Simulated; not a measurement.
# Rh4Lu2, PBEsol with spin-orbit coupling: a self-consistent calculation at fixed positions

Program: an electronic-structure code (development build), plane waves with its own PAW datasets. The cell matches entry 1537903 of the Crystallography Open Database, at 1.000 times its volume per atom.

## Input

Lengths are in Å, energies in eV and positions fractional. Keys for the starting density, mixing and convergence are left out.

```yaml
crystal:
  lattice:
    - [0.0, 3.7112, 3.7112]
    - [3.7112, 0.0, 3.7112]
    - [3.7112, 3.7112, 0.0]
  atoms:
    - { symbol: Rh, position: [0.625, 0.625, 0.625] }
    - { symbol: Rh, position: [0.125, 0.625, 0.625] }
    - { symbol: Rh, position: [0.625, 0.625, 0.125] }
    - { symbol: Rh, position: [0.625, 0.125, 0.625] }
    - { symbol: Lu, position: [0.0, 0.0, 0.0] }
    - { symbol: Lu, position: [0.25, 0.25, 0.25] }
kpoints:
  mp_grid: { grid: [4, 4, 4], shift: [0.0, 0.0, 0.0] }
magnetization:
  noncollinear: true
  spin_orbit: true
scf:
  occupations: { method: fermi_dirac }
hamiltonian:
  pseudopotentials: { kind: paw_fr }
  xc: pbesol
basis:
  ecutwfc: 420
```

## Result

- Free energy: -54622.9106 eV per cell, -9103.8184 eV per atom (its zero depends on the PAW datasets)
- Energy extrapolated to zero smearing: -54622.8334 eV per cell
- Valence electrons: 118
- k-points at the start of the run: 8
- Spin: spinor wavefunctions, with every site's spin moment under 0.01 μB

Electrons near each atom are the smooth valence density's integral over a sphere (radii in Å: Rh 1.40, Lu 1.40). The spheres may overlap, only waves up to 11 Å⁻¹ are summed, and the values aren't ionic charges.

| Atom | Electrons |
|---|---|
| Rh 1 | 16.45 |
| Rh 2 | 16.45 |
| Rh 3 | 16.45 |
| Rh 4 | 16.45 |
| Lu 5 | 22.95 |
| Lu 6 | 22.95 |

Long-wave Fourier components of the smooth valence density, as the integral over the cell of the density times exp(-iG·r), in electrons:

| h k l | d, Å | Re | Im |
|---|---|---|---|
| 0 1 0 | 4.285 | 1.33 | -1.33 |
| 1 0 0 | 4.285 | 1.33 | -1.33 |
| 1 1 1 | 4.285 | 1.33 | 1.33 |
| 0 0 1 | 4.285 | 1.33 | -1.33 |
| 1 -1 0 | 2.624 | 31.4 | 0.00 |
| 0 1 -1 | 2.624 | 31.4 | 0.00 |
| 1 0 -1 | 2.624 | 31.4 | 0.00 |
| 1 2 1 | 2.624 | 31.4 | 0.00 |
| 2 1 1 | 2.624 | 31.4 | 0.00 |
| 1 1 2 | 2.624 | 31.4 | 0.00 |
| 0 2 1 | 2.238 | 25.0 | 25.0 |
| 1 1 -1 | 2.238 | 25.0 | -25.0 |
| 1 2 0 | 2.238 | 25.0 | 25.0 |
| 1 -1 1 | 2.238 | 25.0 | -25.0 |

This state isn't known to be the ground state.
